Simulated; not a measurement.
# AuC2N2Se2, a composed functional: a self-consistent calculation at fixed positions

Program: an electronic-structure code (development build), plane waves with its own PAW datasets. The cell is a known structure type with other elements put in, at an estimated volume, with no exact symmetry. It was generated, and needn't be a real material.

## Input

Lengths are in Å, energies in eV and positions fractional. Keys for the starting density, mixing and convergence are left out.

```yaml
crystal:
  lattice:
    - [4.11914164, -0.04768195, -0.04704816]
    - [1.6835151, 5.49525976, -0.05113192]
    - [0.46343303, 1.13294433, 6.32210299]
  atoms:
    - { symbol: Au, position: [0.002685, 0.01137, 0.014298] }
    - { symbol: C, position: [0.212397, 0.528849, 0.776665] }
    - { symbol: C, position: [0.751937, 0.481729, 0.216205] }
    - { symbol: "N", position: [0.93737, 0.275076, 0.138951] }
    - { symbol: "N", position: [0.147867, 0.720047, 0.858819] }
    - { symbol: Se, position: [0.328611, 0.232801, 0.723045] }
    - { symbol: Se, position: [0.653148, 0.819771, 0.278661] }
kpoints:
  mp_grid: { grid: [5, 4, 3], shift: [0.0, 0.5, 0.5] }
magnetization:
  spin_polarized: false
scf:
  occupations: { method: fermi_dirac }
  lower_state_search: "off"
hamiltonian:
  pseudopotentials: { kind: paw }
  xc: { exchange: pbe, correlation: pbe }
basis:
  ecutwfc: 420
```

## Result

- Free energy: -25350.8447 eV per cell, -3621.5492 eV per atom (its zero depends on the PAW datasets)
- Energy extrapolated to zero smearing: -25350.7915 eV per cell
- Valence electrons: 69
- k-points at the start of the run: 30
- Spin: not polarised

Electrons near each atom are the smooth valence density's integral over a sphere (radii in Å: Au 1.40, C 1.06, N 1.02, Se 1.40). The spheres may overlap, only waves up to 11 Å⁻¹ are summed, and the values aren't ionic charges.

| Atom | Electrons |
|---|---|
| Au 1 | 18.41 |
| C 2 | 4.51 |
| C 3 | 3.86 |
| N 4 | 5.18 |
| N 5 | 5.18 |
| Se 6 | 15.36 |
| Se 7 | 15.01 |

Long-wave Fourier components of the smooth valence density, as its integral over the cell times exp(-iG·r), in electrons:

| h k l | d, Å | Re | Im |
|---|---|---|---|
| 0 0 1 | 6.333 | 18.8 | -1.38 |
| 0 1 0 | 5.433 | 15.4 | -2.19 |
| 0 1 1 | 4.524 | 29.1 | -6.58 |
| 1 0 0 | 3.953 | 7.72 | -2.62 |
| 0 1 -1 | 3.814 | -5.65 | 4.25 |
| 1 1 0 | 3.723 | -6.13 | 0.48 |
| 1 1 1 | 3.401 | 2.65 | -1.78 |
| 1 0 1 | 3.366 | 45.5 | -1.41 |
| 1 0 -1 | 3.341 | -9.04 | -0.62 |
| 0 0 2 | 3.167 | -14.6 | -2.14 |
| 1 1 -1 | 3.047 | 32.1 | -2.35 |
| 0 1 2 | 2.966 | -3.52 | -0.90 |
| 1 -1 0 | 2.844 | 19.3 | 4.92 |
| 0 2 0 | 2.716 | -8.09 | 3.72 |

This state isn't known to be the ground state.
